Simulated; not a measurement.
# HfI2, HSE06: a self-consistent calculation at fixed positions

Program: an electronic-structure code (development build), plane waves with its own PAW datasets. The cell is a known structure type with other elements put in, then strained and with its atoms displaced. It was generated, and needn't be a real material.

## Input

Lengths are in Å, energies in eV and positions fractional. Keys for the starting density, mixing and convergence are left out.

```yaml
crystal:
  lattice:
    - [4.249462, 0.039669, -0.030259]
    - [-2.090377, 3.558751, 0.11537]
    - [-0.049607, 0.18976, 7.039668]
  atoms:
    - { symbol: Hf, position: [0.987116, 0.017534, 0.998218] }
    - { symbol: I, position: [0.295962, 0.604608, 0.267437] }
    - { symbol: I, position: [0.6467, 0.258331, 0.779026] }
kpoints:
  mp_grid: { grid: [3, 3, 2], shift: [0, 0, 0] }
magnetization:
  spin_polarized: false
scf:
  occupations: { method: methfessel_paxton, width: 0.1331 }
hamiltonian:
  pseudopotentials: { kind: paw }
  xc: hse06
basis:
  ecutwfc: 420
```

## Result

The hybrid ran on the mesh above. Its free energy and density were then corrected to a 5×5×3 mesh, by adding the change that a PBE run showed between the two meshes.

- Free energy: -30757.3112 eV per cell, -10252.4371 eV per atom (its zero depends on the PAW datasets)
- Valence electrons: 60
- k-points at the start of the run: 10
- Spin: not polarised

Electrons near each atom are the smooth valence density's integral over a sphere (radii in Å: Hf 1.40, I 1.40). The spheres may overlap, only waves up to 11 Å⁻¹ are summed, and the values aren't ionic charges.

| Atom | Electrons |
|---|---|
| Hf 1 | 23.88 |
| I 2 | 15.11 |
| I 3 | 15.22 |

Long-wave Fourier components of the smooth valence density, as its integral over the cell times exp(-iG·r), in electrons:

| h k l | d, Å | Re | Im |
|---|---|---|---|
| 0 0 1 | 7.031 | 24.8 | 0.10 |
| 1 0 0 | 3.684 | 8.96 | -0.35 |
| 1 -1 0 | 3.621 | 5.88 | 7.09 |
| 0 1 0 | 3.574 | 9.31 | -6.62 |
| 0 0 2 | 3.515 | -2.86 | 7.05 |
| 1 0 1 | 3.284 | -1.50 | 1.02 |
| 1 -1 -1 | 3.274 | -0.02 | 5.23 |
| 0 1 1 | 3.260 | 36.1 | 3.42 |
| 1 0 -1 | 3.243 | 35.9 | 7.25 |
| 1 -1 1 | 3.167 | 32.9 | -2.73 |
| 0 1 -1 | 3.117 | 1.84 | -12.5 |
| 0 1 2 | 2.578 | 24.6 | -0.08 |
| 1 -1 -2 | 2.575 | 24.4 | 3.02 |
| 1 0 2 | 2.563 | 22.0 | 0.85 |

This state isn't known to be the ground state.
